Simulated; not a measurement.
# Mn2P2Sr2, revPBE: a self-consistent calculation at fixed positions

Program: an electronic-structure code (development build), plane waves with its own PAW datasets. The cell is a known structure type with other elements put in, then strained and with its atoms displaced. It was generated, and needn't be a real material.

## Input

Lengths are in Å, energies in eV and positions fractional. Keys for the starting density, mixing and convergence are left out.

```yaml
crystal:
  lattice:
    - [4.72478, 0.006216, -0.027356]
    - [0.006216, 4.703341, -0.128866]
    - [-0.039429, -0.185737, 6.612775]
  atoms:
    - { symbol: Mn, position: [0.002587, 0.003509, 0.003874] }
    - { symbol: Mn, position: [0.4828, 0.496277, 0.000927] }
    - { symbol: P, position: [0.999877, 0.509416, 0.764088] }
    - { symbol: P, position: [0.495794, 0.996208, 0.245774] }
    - { symbol: Sr, position: [0.999257, 0.006506, 0.505255] }
    - { symbol: Sr, position: [0.484693, 0.513167, 0.499114] }
kpoints:
  mp_grid: { grid: [4, 4, 3], shift: [0.5, 0.0, 0.5] }
magnetization:
  spin_polarized: false
scf:
  occupations: { method: fermi_dirac }
  lower_state_search: "off"
hamiltonian:
  pseudopotentials: { kind: paw }
  xc: revpbe
basis:
  ecutwfc: 420
```

## Result

- Free energy: -16415.0356 eV per cell, -2735.8393 eV per atom (its zero depends on the PAW datasets)
- Energy extrapolated to zero smearing: -16414.8240 eV per cell
- Valence electrons: 60
- k-points at the start of the run: 24
- Spin: not polarised

Electrons near each atom are the smooth valence density's integral over a sphere (radii in Å: Mn 1.40, P 1.39, Sr 1.40). The spheres may overlap, only waves up to 11 Å⁻¹ are summed, and the values aren't ionic charges.

| Atom | Electrons |
|---|---|
| Mn 1 | 13.88 |
| Mn 2 | 13.88 |
| P 3 | 4.43 |
| P 4 | 4.44 |
| Sr 5 | 8.20 |
| Sr 6 | 8.20 |

Long-wave Fourier components of the smooth valence density, as its integral over the cell times exp(-iG·r), in electrons:

| h k l | d, Å | Re | Im |
|---|---|---|---|
| 0 0 1 | 6.605 | 11.7 | -0.21 |
| 1 0 0 | 4.724 | 0.10 | -2.32 |
| 0 1 0 | 4.698 | 0.03 | -0.02 |
| 0 1 -1 | 3.933 | -0.10 | 4.90 |
| 1 0 -1 | 3.864 | 0.30 | -6.50 |
| 1 0 1 | 3.822 | 0.12 | 4.55 |
| 0 1 1 | 3.732 | -0.26 | -6.01 |
| 1 1 0 | 3.335 | 27.9 | 0.93 |
| 1 -1 0 | 3.328 | 27.8 | 2.02 |
| 0 0 2 | 3.302 | 27.6 | -0.66 |
| 1 1 -1 | 3.036 | 11.4 | 1.26 |
| 1 -1 1 | 3.010 | 11.5 | -0.28 |
| 1 -1 -1 | 2.935 | 11.2 | 0.08 |
| 1 1 1 | 2.921 | 11.0 | 0.89 |

This state isn't known to be the ground state.
